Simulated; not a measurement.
# Cl4Se4Y2Br, r2SCAN: a self-consistent calculation at fixed positions

Program: an electronic-structure code (development build), plane waves with its own PAW datasets. The cell is a crystal's, with a point defect. It was generated, and needn't be a real material.

## Input

Lengths are in Å, energies in eV and positions fractional. Keys for the starting density, mixing and convergence are left out.

```yaml
crystal:
  lattice:
    - [6.850662, 0.086714, -0.009925]
    - [-3.342591, 6.177083, 0.06008]
    - [-2.837677, 1.971483, 7.177321]
  atoms:
    - { symbol: Cl, position: [0.577444, 0.351197, 0.217092] }
    - { symbol: Cl, position: [0.415318, 0.627833, 0.821018] }
    - { symbol: Se, position: [0.906615, 0.117941, 0.668569] }
    - { symbol: Se, position: [0.071228, 0.874464, 0.318626] }
    - { symbol: Cl, position: [0.1376, 0.515418, 0.201937] }
    - { symbol: Cl, position: [0.80829, 0.486427, 0.77876] }
    - { symbol: Se, position: [0.261812, 0.045578, 0.8579] }
    - { symbol: Se, position: [0.737839, 0.929021, 0.152061] }
    - { symbol: "Y", position: [0.149895, 0.274402, 0.009819] }
    - { symbol: "Y", position: [0.87794, 0.765737, 0.984783] }
    - { symbol: Br, position: [0.523902, 0.786596, 0.449866] }
kpoints:
  mp_grid: { grid: [3, 3, 3], shift: [0.0, 0.5, 0.0] }
magnetization:
  spin_polarized: true
scf:
  occupations: { method: fermi_dirac }
hamiltonian:
  pseudopotentials: { kind: paw }
  xc: r2scan
total_charge: 1
basis:
  ecutwfc: 500
```

## Result

- Free energy: -36776.4688 eV per cell, -3343.3153 eV per atom (its zero depends on the PAW datasets)
- Energy extrapolated to zero smearing: -36776.3687 eV per cell
- Valence electrons: 120
- k-points at the start of the run: 14
- Spin: collinear
- Total spin moment of the cell: about 0.3 μB

Electrons near each atom are the smooth valence density's integral over a sphere (radii in Å: Cl 1.28, Se 1.40, Y 1.40, Br 1.40). The spheres may overlap, only waves up to 11 Å⁻¹ are summed, and the values aren't ionic charges. The spin moments are the program's own, from other spheres that don't overlap.

| Atom | Electrons | Spin moment, μB |
|---|---|---|
| Cl 1 | 6.17 | 0.02 |
| Cl 2 | 6.22 | -0.01 |
| Se 3 | 14.77 | -0.04 |
| Se 4 | 14.92 | 0.13 |
| Cl 5 | 6.19 | 0.00 |
| Cl 6 | 6.15 | 0.01 |
| Se 7 | 14.86 | -0.01 |
| Se 8 | 14.92 | 0.11 |
| Y 9 | 8.79 | 0.00 |
| Y 10 | 8.93 | 0.00 |
| Br 11 | 5.77 | -0.09 |

Long-wave Fourier components of the smooth valence density, as its integral over the cell times exp(-iG·r), in electrons:

| h k l | d, Å | Re | Im |
|---|---|---|---|
| 0 0 1 | 7.155 | 24.0 | -2.89 |
| 0 1 0 | 5.974 | 28.2 | 7.50 |
| 1 0 0 | 5.931 | 24.0 | 2.34 |
| 1 -1 -1 | 5.614 | 14.6 | -4.48 |
| 0 1 1 | 5.380 | 18.0 | -2.76 |
| 1 -1 0 | 5.337 | 23.1 | 3.79 |
| 1 0 -1 | 5.126 | -3.40 | -4.22 |
| 1 0 1 | 4.157 | 5.64 | -4.55 |
| 0 1 -1 | 4.064 | -16.5 | -1.31 |
| 1 -1 -2 | 3.851 | -32.1 | 5.54 |
| 1 -1 1 | 3.591 | 8.14 | -4.83 |
| 1 1 0 | 3.585 | 6.80 | 0.20 |
| 0 0 2 | 3.578 | -19.6 | 2.61 |
| 0 1 2 | 3.533 | -16.5 | 2.08 |

This state isn't known to be the ground state.
